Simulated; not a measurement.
# As6Ca6, r2SCAN: a self-consistent calculation at fixed positions

Program: an electronic-structure code (development build), plane waves with its own PAW datasets. The cell is a known structure type with other elements put in, at an estimated volume. It was generated, and needn't be a real material.

## Input

Lengths are in Å, energies in eV and positions fractional. Keys for the starting density, mixing and convergence are left out.

```yaml
crystal:
  lattice:
    - [3.936184, 6.817667, 0.0]
    - [-3.936184, 6.817667, 0.0]
    - [0.0, 0.0, 5.905255]
  atoms:
    - { symbol: As, position: [0.3333, 0.3334, 0.191] }
    - { symbol: As, position: [0.3334, 0.3333, 0.809] }
    - { symbol: As, position: [0.6667, 0.6666, 0.191] }
    - { symbol: As, position: [0.6667, 0.6667, 0.809] }
    - { symbol: As, position: [0.0, 0.0, 0.309] }
    - { symbol: As, position: [0.0, 0.0, 0.691] }
    - { symbol: Ca, position: [0.3, 0.7, 0.0] }
    - { symbol: Ca, position: [0.7, 0.0, 0.0] }
    - { symbol: Ca, position: [0.0, 0.3, 0.0] }
    - { symbol: Ca, position: [0.636, 0.364, 0.5] }
    - { symbol: Ca, position: [0.364, 0.0, 0.5] }
    - { symbol: Ca, position: [0.0, 0.636, 0.5] }
kpoints:
  mp_grid: { grid: [3, 3, 3], shift: [0.0, 0.0, 0.0] }
magnetization:
  spin_polarized: false
scf:
  occupations: { method: fermi_dirac, width: 0.0475 }
  lower_state_search: "off"
hamiltonian:
  pseudopotentials: { kind: paw }
  xc: r2scan
basis:
  ecutwfc: 500
```

## Result

- Free energy: -40132.0096 eV per cell, -3344.3341 eV per atom (its zero depends on the PAW datasets)
- Energy extrapolated to zero smearing: -40132.0096 eV per cell
- Valence electrons: 150
- k-points at the start of the run: 10
- Spin: not polarised

Electrons near each atom are the smooth valence density's integral over a sphere (radii in Å: As 1.40, Ca 1.40). The spheres may overlap, only waves up to 11 Å⁻¹ are summed, and the values aren't ionic charges.

| Atom | Electrons |
|---|---|
| As 1 | 14.33 |
| As 2 | 14.33 |
| As 3 | 14.33 |
| As 4 | 14.33 |
| As 5 | 14.34 |
| As 6 | 14.34 |
| Ca 7 | 8.46 |
| Ca 8 | 8.46 |
| Ca 9 | 8.46 |
| Ca 10 | 8.38 |
| Ca 11 | 8.38 |
| Ca 12 | 8.38 |

Long-wave Fourier components of the smooth valence density, as its integral over the cell times exp(-iG·r), in electrons:

| h k l | d, Å | Re | Im |
|---|---|---|---|
| 0 1 0 | 6.818 | 0.57 | 0.00 |
| 1 0 0 | 6.818 | 0.58 | 0.00 |
| 1 1 0 | 6.818 | 0.58 | 0.00 |
| 0 0 1 | 5.905 | 9.79 | 0.00 |
| 0 1 1 | 4.464 | -12.9 | 0.01 |
| 0 1 -1 | 4.464 | -12.9 | -0.01 |
| 1 0 1 | 4.464 | -12.9 | 0.00 |
| 1 0 -1 | 4.464 | -12.9 | 0.01 |
| 1 1 1 | 4.464 | -12.9 | 0.00 |
| 1 1 -1 | 4.464 | -12.9 | 0.01 |
| 1 -1 0 | 3.936 | 51.1 | -0.01 |
| 1 2 0 | 3.936 | 51.1 | -0.01 |
| 2 1 0 | 3.936 | 51.1 | -0.02 |
| 0 2 0 | 3.409 | 0.64 | 0.00 |

This state isn't known to be the ground state.
